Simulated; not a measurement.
# NbCrF6, r2SCAN: a self-consistent calculation at fixed positions

Program: an electronic-structure code (development build), plane waves with its own PAW datasets. The cell is strained, with displaced atoms. It was generated, and needn't be a real material.

## Input

Lengths are in Å, energies in eV and positions fractional. Keys for the starting density, mixing and convergence are left out.

```yaml
crystal:
  lattice:
    - [-0.004709, 5.708367, 0.095751]
    - [5.473146, -0.004709, 0.128766]
    - [2.635986, 2.778783, -4.097551]
  atoms:
    - { symbol: Nb, position: [0.986641, 0.000494, 0.998666] }
    - { symbol: Cr, position: [0.502127, 0.489641, 0.001838] }
    - { symbol: F, position: [0.244325, 0.249768, 0.992883] }
    - { symbol: F, position: [0.25799, 0.763124, 0.990771] }
    - { symbol: F, position: [0.748903, 0.76005, 0.011782] }
    - { symbol: F, position: [0.747246, 0.241528, 0.012514] }
    - { symbol: F, position: [0.228761, 0.200076, 0.564234] }
    - { symbol: F, position: [0.78249, 0.783963, 0.436452] }
kpoints:
  mp_grid: { grid: [4, 4, 4], shift: [0.5, 0.0, 0.0] }
magnetization:
  spin_polarized: false
scf:
  occupations: { method: fermi_dirac }
  lower_state_search: "off"
hamiltonian:
  pseudopotentials: { kind: paw }
  xc: r2scan
basis:
  ecutwfc: 500
```

## Result

- Free energy: -12808.0102 eV per cell, -1601.0013 eV per atom (its zero depends on the PAW datasets)
- Energy extrapolated to zero smearing: -12807.8962 eV per cell
- Valence electrons: 69
- k-points at the start of the run: 32
- Spin: not polarised

Electrons near each atom are the smooth valence density's integral over a sphere (radii in Å: Nb 1.40, Cr 1.40, F 0.96). The spheres may overlap, only waves up to 11 Å⁻¹ are summed, and the values aren't ionic charges.

| Atom | Electrons |
|---|---|
| Nb 1 | 12.56 |
| Cr 2 | 13.26 |
| F 3 | 6.79 |
| F 4 | 6.77 |
| F 5 | 6.83 |
| F 6 | 6.82 |
| F 7 | 6.81 |
| F 8 | 6.81 |

Long-wave Fourier components of the smooth valence density, as its integral over the cell times exp(-iG·r), in electrons:

| h k l | d, Å | Re | Im |
|---|---|---|---|
| 1 0 0 | 4.798 | -0.29 | 0.78 |
| 0 1 0 | 4.686 | 2.46 | -0.62 |
| 1 0 1 | 4.648 | 2.10 | 0.92 |
| 0 1 1 | 4.489 | 0.69 | -0.53 |
| 0 0 1 | 4.205 | 33.1 | -0.34 |
| 1 -1 0 | 3.954 | 31.1 | -0.51 |
| 1 1 1 | 3.942 | 31.3 | 1.11 |
| 1 1 0 | 2.962 | 5.86 | 0.64 |
| 1 -1 1 | 2.895 | 6.10 | 1.15 |
| 1 -1 -1 | 2.866 | 5.14 | 1.36 |
| 2 0 1 | 2.853 | 4.55 | 0.16 |
| 1 1 2 | 2.797 | 5.38 | 0.63 |
| 0 2 1 | 2.734 | 4.33 | 3.28 |
| 1 0 -1 | 2.551 | -9.72 | 0.61 |

This state isn't known to be the ground state.
